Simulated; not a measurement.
# S8Zn2In4, r2SCAN: a self-consistent calculation at fixed positions

Program: an electronic-structure code (development build), plane waves with its own PAW datasets. The cell is strained, with displaced atoms. It was generated, and needn't be a real material.

## Input

Lengths are in Å, energies in eV and positions fractional. Keys for the starting density, mixing and convergence are left out.

```yaml
crystal:
  lattice:
    - [-0.093407, 5.284729, 5.201622]
    - [5.204988, -0.038876, 5.147091]
    - [5.271372, 5.296582, -0.105259]
  atoms:
    - { symbol: S, position: [0.393635, 0.36283, 0.391753] }
    - { symbol: S, position: [0.413767, 0.855447, 0.873315] }
    - { symbol: S, position: [0.38048, 0.397824, 0.833394] }
    - { symbol: S, position: [0.870551, 0.389716, 0.851347] }
    - { symbol: S, position: [0.834843, 0.394975, 0.381406] }
    - { symbol: S, position: [0.858118, 0.875971, 0.864591] }
    - { symbol: S, position: [0.346889, 0.826254, 0.415162] }
    - { symbol: S, position: [0.872013, 0.85476, 0.419302] }
    - { symbol: Zn, position: [0.497321, 0.520992, 0.449402] }
    - { symbol: Zn, position: [0.762366, 0.72457, 0.745684] }
    - { symbol: In, position: [0.11771, 0.135846, 0.106266] }
    - { symbol: In, position: [0.643283, 0.118851, 0.083375] }
    - { symbol: In, position: [0.062492, 0.141198, 0.651732] }
    - { symbol: In, position: [0.151595, 0.576676, 0.133962] }
kpoints:
  mp_grid: { grid: [3, 3, 3], shift: [0.5, 0.5, 0.5] }
magnetization:
  spin_polarized: false
scf:
  occupations: { method: fermi_dirac, width: 0.0295 }
  lower_state_search: "off"
hamiltonian:
  pseudopotentials: { kind: paw }
  xc: r2scan
basis:
  ecutwfc: 500
```

## Result

- Free energy: -36349.0374 eV per cell, -2596.3598 eV per atom (its zero depends on the PAW datasets)
- Energy extrapolated to zero smearing: -36349.0373 eV per cell
- Valence electrons: 124
- k-points at the start of the run: 14
- Spin: not polarised

Electrons near each atom are the smooth valence density's integral over a sphere (radii in Å: S 1.32, Zn 1.40, In 1.40). The spheres may overlap, only waves up to 11 Å⁻¹ are summed, and the values aren't ionic charges.

| Atom | Electrons |
|---|---|
| S 1 | 5.57 |
| S 2 | 5.36 |
| S 3 | 5.33 |
| S 4 | 5.65 |
| S 5 | 5.47 |
| S 6 | 5.49 |
| S 7 | 5.59 |
| S 8 | 5.47 |
| Zn 9 | 12.68 |
| Zn 10 | 12.37 |
| In 11 | 11.21 |
| In 12 | 11.29 |
| In 13 | 11.39 |
| In 14 | 11.24 |

Long-wave Fourier components of the smooth valence density, as the integral over the cell of the density times exp(-iG·r), in electrons:

| h k l | d, Å | Re | Im |
|---|---|---|---|
| 0 0 1 | 6.160 | 4.51 | -0.12 |
| 1 0 0 | 6.142 | 5.63 | 0.68 |
| 0 1 0 | 6.056 | -2.77 | -4.16 |
| 1 1 1 | 5.997 | 0.78 | 1.58 |
| 1 0 1 | 5.310 | -5.53 | 4.10 |
| 0 1 1 | 5.283 | 4.19 | -0.27 |
| 1 1 0 | 5.225 | 3.85 | -1.23 |
| 1 0 -1 | 3.773 | 20.1 | -5.85 |
| 1 -1 0 | 3.755 | 18.3 | 9.55 |
| 0 1 -1 | 3.743 | 18.6 | -10.8 |
| 1 1 2 | 3.735 | 17.0 | 9.37 |
| 2 1 1 | 3.706 | 17.3 | 5.66 |
| 1 2 1 | 3.660 | 18.8 | -0.66 |
| 1 -1 -1 | 3.213 | -19.4 | -13.3 |

This state isn't known to be the ground state.
